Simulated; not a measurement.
# Mo6Se8S, PBE: a self-consistent calculation at fixed positions

Program: an electronic-structure code (development build), plane waves with its own PAW datasets. The cell is a crystal's, with a point defect. It was generated, and needn't be a real material.

## Input

Lengths are in Å, energies in eV and positions fractional. Keys for the starting density, mixing and convergence are left out.

```yaml
crystal:
  lattice:
    - [4.83532, 2.764613, 3.834498]
    - [-4.797966, 2.640816, 3.878078]
    - [-0.088535, -5.595847, 3.996694]
  atoms:
    - { symbol: Mo, position: [0.225658, 0.40904, 0.537424] }
    - { symbol: Mo, position: [0.567341, 0.232896, 0.415571] }
    - { symbol: Mo, position: [0.390238, 0.538867, 0.212198] }
    - { symbol: Mo, position: [0.786765, 0.585618, 0.444298] }
    - { symbol: Mo, position: [0.453686, 0.824, 0.57588] }
    - { symbol: Mo, position: [0.568536, 0.43474, 0.79001] }
    - { symbol: Se, position: [0.363025, 0.097319, 0.684322] }
    - { symbol: Se, position: [0.766206, 0.397258, 0.111918] }
    - { symbol: Se, position: [0.121002, 0.695371, 0.324852] }
    - { symbol: Se, position: [0.643218, 0.903165, 0.168739] }
    - { symbol: Se, position: [0.244739, 0.562884, 0.855707] }
    - { symbol: Se, position: [0.903438, 0.226702, 0.590392] }
    - { symbol: Se, position: [0.23451, 0.249322, 0.229876] }
    - { symbol: Se, position: [0.754643, 0.807952, 0.786545] }
    - { symbol: S, position: [0.105321, 0.893136, 0.008858] }
kpoints:
  mp_grid: { grid: [3, 3, 3], shift: [0.5, 0.5, 0.5] }
magnetization:
  spin_polarized: false
scf:
  occupations: { method: fermi_dirac }
  lower_state_search: "off"
hamiltonian:
  pseudopotentials: { kind: paw }
  xc: pbe
total_charge: 2
basis:
  ecutwfc: 420
```

## Result

- Free energy: -74412.9839 eV per cell, -4960.8656 eV per atom (its zero depends on the PAW datasets)
- Energy extrapolated to zero smearing: -74412.7877 eV per cell
- Valence electrons: 216
- k-points at the start of the run: 14
- Spin: not polarised

Electrons near each atom are the smooth valence density's integral over a sphere (radii in Å: Mo 1.40, Se 1.40, S 1.32). The spheres may overlap, only waves up to 11 Å⁻¹ are summed, and the values aren't ionic charges.

| Atom | Electrons |
|---|---|
| Mo 1 | 13.01 |
| Mo 2 | 12.70 |
| Mo 3 | 13.00 |
| Mo 4 | 12.41 |
| Mo 5 | 12.76 |
| Mo 6 | 12.48 |
| Se 7 | 15.62 |
| Se 8 | 14.94 |
| Se 9 | 15.35 |
| Se 10 | 14.69 |
| Se 11 | 15.15 |
| Se 12 | 14.99 |
| Se 13 | 15.40 |
| Se 14 | 14.87 |
| S 15 | 4.97 |

Long-wave Fourier components of the smooth valence density, as its integral over the cell times exp(-iG·r), in electrons:

| h k l | d, Å | Re | Im |
|---|---|---|---|
| 0 0 1 | 6.875 | -26.3 | -5.07 |
| 1 0 0 | 6.760 | -27.0 | -5.80 |
| 0 1 0 | 6.707 | -31.7 | -5.25 |
| 0 1 1 | 4.861 | -5.06 | 24.6 |
| 1 0 -1 | 4.849 | 2.63 | 13.3 |
| 1 -1 0 | 4.815 | 0.81 | 8.72 |
| 1 0 1 | 4.792 | -2.32 | -0.13 |
| 0 1 -1 | 4.743 | -0.11 | 3.54 |
| 1 1 0 | 4.709 | -13.7 | 12.3 |
| 1 -1 -1 | 3.993 | 16.6 | -4.27 |
| 1 1 1 | 3.901 | 20.5 | 5.30 |
| 1 -1 1 | 3.897 | 6.74 | 9.70 |
| 1 1 -1 | 3.869 | 3.96 | 7.24 |
| 0 0 2 | 3.437 | -27.3 | -15.8 |

This state isn't known to be the ground state.
